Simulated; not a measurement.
# CdSbS4Li2, a composed functional: a self-consistent calculation at fixed positions

Program: an electronic-structure code (development build), plane waves with its own PAW datasets. The cell is a known structure type with other elements put in, at an estimated volume, with no exact symmetry. It was generated, and needn't be a real material.

## Input

Lengths are in Å, energies in eV and positions fractional. Keys for the starting density, mixing and convergence are left out.

```yaml
crystal:
  lattice:
    - [-3.36120305, 3.26480843, 4.14521707]
    - [3.14759324, -3.24833654, 3.95183674]
    - [3.43152372, 3.31865721, -4.13137188]
  atoms:
    - { symbol: Cd, position: [0.00076, 0.991746, 0.996907] }
    - { symbol: Sb, position: [0.498104, 0.496672, 0.998787] }
    - { symbol: S, position: [0.461063, 0.463451, 0.600162] }
    - { symbol: S, position: [0.53071, 0.1372, 0.007136] }
    - { symbol: S, position: [0.856737, 0.86537, 0.399634] }
    - { symbol: S, position: [0.137331, 0.537626, 0.004491] }
    - { symbol: Li, position: [0.75295, 0.252881, 0.503445] }
    - { symbol: Li, position: [0.247235, 0.745803, 0.496107] }
kpoints:
  mp_grid: { grid: [4, 4, 4], shift: [0.0, 0.0, 0.0] }
magnetization:
  spin_polarized: false
scf:
  occupations: { method: fermi_dirac, width: 0.0174 }
  lower_state_search: "off"
hamiltonian:
  pseudopotentials: { kind: paw }
  xc:
    exchange: { pbe: { weight: 1.0, kappa: 1.13, mu: 0.1804 } }
    correlation: { pbe: { weight: 1.0, beta: 0.0631 } }
basis:
  ecutwfc: 420
```

## Result

- Free energy: -18679.4234 eV per cell, -2334.9279 eV per atom (its zero depends on the PAW datasets)
- Energy extrapolated to zero smearing: -18679.4213 eV per cell
- Valence electrons: 65
- k-points at the start of the run: 36
- Spin: not polarised

Electrons near each atom are the smooth valence density's integral over a sphere (radii in Å: Cd 1.40, Sb 1.40, S 1.32, Li 1.40). The spheres may overlap, only waves up to 11 Å⁻¹ are summed, and the values aren't ionic charges.

| Atom | Electrons |
|---|---|
| Cd 1 | 18.51 |
| Sb 2 | 13.53 |
| S 3 | 5.35 |
| S 4 | 5.44 |
| S 5 | 5.41 |
| S 6 | 5.36 |
| Li 7 | 2.78 |
| Li 8 | 2.74 |

Long-wave Fourier components of the smooth valence density, as its integral over the cell times exp(-iG·r), in electrons:

| h k l | d, Å | Re | Im |
|---|---|---|---|
| 1 0 -1 | 5.240 | 2.24 | -0.90 |
| 1 0 0 | 5.118 | 2.16 | -0.33 |
| 0 1 -1 | 5.093 | 2.36 | 0.48 |
| 0 1 0 | 4.971 | 2.23 | 0.61 |
| 0 0 1 | 4.701 | 25.3 | 0.07 |
| 1 -1 0 | 4.601 | 25.2 | -0.86 |
| 1 1 -1 | 4.044 | 14.9 | 0.43 |
| 1 -1 1 | 3.291 | 17.7 | -0.70 |
| 1 -1 -1 | 3.285 | 17.6 | -1.71 |
| 1 1 -2 | 3.120 | 25.6 | 9.27 |
| 2 0 -1 | 3.101 | 26.5 | -9.16 |
| 1 1 0 | 3.014 | 25.4 | 9.57 |
| 0 2 -1 | 2.978 | 25.3 | -6.94 |
| 1 0 -2 | 2.827 | 5.79 | -5.35 |

This state isn't known to be the ground state.
